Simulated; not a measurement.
# Os2C2O6, r2SCAN: a self-consistent calculation at fixed positions

Program: an electronic-structure code (development build), plane waves with its own PAW datasets. The cell is a known structure type with other elements put in, at an estimated volume. It was generated, and needn't be a real material.

## Input

Lengths are in Å, energies in eV and positions fractional. Keys for the starting density, mixing and convergence are left out.

```yaml
crystal:
  lattice:
    - [4.772247, 0.0, 0.0]
    - [-2.386123, 4.132894, 0.0]
    - [-2.386123, 1.377631, 5.108182]
  atoms:
    - { symbol: Os, position: [0.0, 0.0, 0.0] }
    - { symbol: Os, position: [0.5, 0.5, 0.5] }
    - { symbol: C, position: [0.25, 0.75, 0.75] }
    - { symbol: C, position: [0.75, 0.25, 0.25] }
    - { symbol: O, position: [0.5261, 0.75, 0.75] }
    - { symbol: O, position: [0.25, 0.0261, 0.75] }
    - { symbol: O, position: [0.9739, 0.4739, 0.75] }
    - { symbol: O, position: [0.4739, 0.25, 0.25] }
    - { symbol: O, position: [0.75, 0.9739, 0.25] }
    - { symbol: O, position: [0.0261, 0.5261, 0.25] }
kpoints:
  mp_grid: { grid: [5, 5, 4], shift: [0.5, 0.5, 0.0] }
magnetization:
  spin_polarized: false
scf:
  occupations: { method: fermi_dirac, width: 0.0105 }
  lower_state_search: "off"
hamiltonian:
  pseudopotentials: { kind: paw }
  xc: r2scan
basis:
  ecutwfc: 500
```

## Result

- Free energy: -26700.6323 eV per cell, -2670.0632 eV per atom (its zero depends on the PAW datasets)
- Energy extrapolated to zero smearing: -26700.6323 eV per cell
- Valence electrons: 76
- k-points at the start of the run: 33
- Spin: not polarised

Electrons near each atom are the smooth valence density's integral over a sphere (radii in Å: Os 1.40, C 1.06, O 0.95). The spheres may overlap, only waves up to 11 Å⁻¹ are summed, and the values aren't ionic charges.

| Atom | Electrons |
|---|---|
| Os 1 | 14.77 |
| Os 2 | 14.77 |
| C 3 | 5.59 |
| C 4 | 5.59 |
| O 5 | 5.95 |
| O 6 | 5.95 |
| O 7 | 5.95 |
| O 8 | 5.95 |
| O 9 | 5.95 |
| O 10 | 5.95 |

Long-wave Fourier components of the smooth valence density, as its integral over the cell times exp(-iG·r), in electrons:

| h k l | d, Å | Re | Im |
|---|---|---|---|
| 0 1 1 | 3.638 | 10.0 | 0.00 |
| 1 0 -1 | 3.638 | 10.0 | 0.00 |
| 1 -1 0 | 3.638 | 10.0 | 0.00 |
| 0 1 -1 | 2.810 | 26.3 | 0.00 |
| 1 0 1 | 2.810 | 26.3 | 0.00 |
| 1 -1 -2 | 2.810 | 26.4 | 0.00 |
| 0 0 2 | 2.554 | -11.4 | 0.00 |
| 1 1 0 | 2.386 | 7.38 | 0.00 |
| 2 -1 -1 | 2.386 | 7.38 | 0.00 |
| 1 -2 -1 | 2.386 | 7.38 | 0.00 |
| 1 1 -1 | 2.162 | -15.1 | 0.00 |
| 1 -2 -2 | 2.162 | -15.1 | 0.00 |
| 1 1 1 | 2.162 | 15.1 | 0.00 |
| 1 -2 0 | 2.162 | 15.1 | 0.00 |

This state isn't known to be the ground state.
